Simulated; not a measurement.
# Y3F9, r2SCAN: a self-consistent calculation at fixed positions

Program: an electronic-structure code (development build), plane waves with its own PAW datasets. The cell is strained, with displaced atoms. It was generated, and needn't be a real material.

## Input

Lengths are in Å, energies in eV and positions fractional. Keys for the starting density, mixing and convergence are left out.

```yaml
crystal:
  lattice:
    - [5.605811, -0.002207, 0.001165]
    - [-0.002207, 5.604127, -0.000282]
    - [0.001165, -0.000282, 5.603643]
  atoms:
    - { symbol: "Y", position: [0.508796, 0.468259, 0.000718] }
    - { symbol: "Y", position: [0.985468, 0.51952, 0.494745] }
    - { symbol: "Y", position: [0.487784, 0.985476, 0.500691] }
    - { symbol: F, position: [0.487837, 0.462742, 0.47016] }
    - { symbol: F, position: [0.277062, 0.264118, 0.257669] }
    - { symbol: F, position: [0.734043, 0.21554, 0.243655] }
    - { symbol: F, position: [0.757165, 0.756773, 0.279647] }
    - { symbol: F, position: [0.232681, 0.76847, 0.248174] }
    - { symbol: F, position: [0.260892, 0.742875, 0.746692] }
    - { symbol: F, position: [0.709313, 0.731865, 0.747032] }
    - { symbol: F, position: [0.676632, 0.280397, 0.713091] }
    - { symbol: F, position: [0.245454, 0.224154, 0.754241] }
kpoints:
  mp_grid: { grid: [3, 3, 3], shift: [0.0, 0.0, 0.0] }
magnetization:
  spin_polarized: false
scf:
  occupations: { method: fermi_dirac }
  lower_state_search: "off"
hamiltonian:
  pseudopotentials: { kind: paw }
  xc: r2scan
basis:
  ecutwfc: 500
```

## Result

- Free energy: -18889.1919 eV per cell, -1574.0993 eV per atom (its zero depends on the PAW datasets)
- Energy extrapolated to zero smearing: -18889.1919 eV per cell
- Valence electrons: 96
- k-points at the start of the run: 14
- Spin: not polarised

Electrons near each atom are the smooth valence density's integral over a sphere (radii in Å: Y 1.40, F 0.96). The spheres may overlap, only waves up to 11 Å⁻¹ are summed, and the values aren't ionic charges.

| Atom | Electrons |
|---|---|
| Y 1 | 8.68 |
| Y 2 | 8.54 |
| Y 3 | 8.67 |
| F 4 | 6.80 |
| F 5 | 6.77 |
| F 6 | 6.74 |
| F 7 | 6.76 |
| F 8 | 6.73 |
| F 9 | 6.74 |
| F 10 | 6.76 |
| F 11 | 6.81 |
| F 12 | 6.73 |

Long-wave Fourier components of the smooth valence density, as its integral over the cell times exp(-iG·r), in electrons:

| h k l | d, Å | Re | Im |
|---|---|---|---|
| 1 0 0 | 5.606 | -20.6 | -0.85 |
| 0 1 0 | 5.604 | -13.7 | -1.16 |
| 0 0 1 | 5.604 | -17.5 | -1.62 |
| 1 -1 0 | 3.965 | 1.10 | -8.17 |
| 1 0 1 | 3.964 | 1.29 | -4.19 |
| 0 1 -1 | 3.963 | 0.54 | 0.05 |
| 0 1 1 | 3.962 | -0.56 | -2.89 |
| 1 0 -1 | 3.962 | -0.51 | 1.48 |
| 1 1 0 | 3.962 | -0.19 | 4.07 |
| 1 -1 1 | 3.237 | 11.9 | 1.57 |
| 1 -1 -1 | 3.236 | 9.19 | 1.14 |
| 1 1 1 | 3.235 | 17.4 | -1.39 |
| 1 1 -1 | 3.235 | 5.63 | 0.25 |
| 2 0 0 | 2.803 | -19.8 | -4.54 |

This state isn't known to be the ground state.
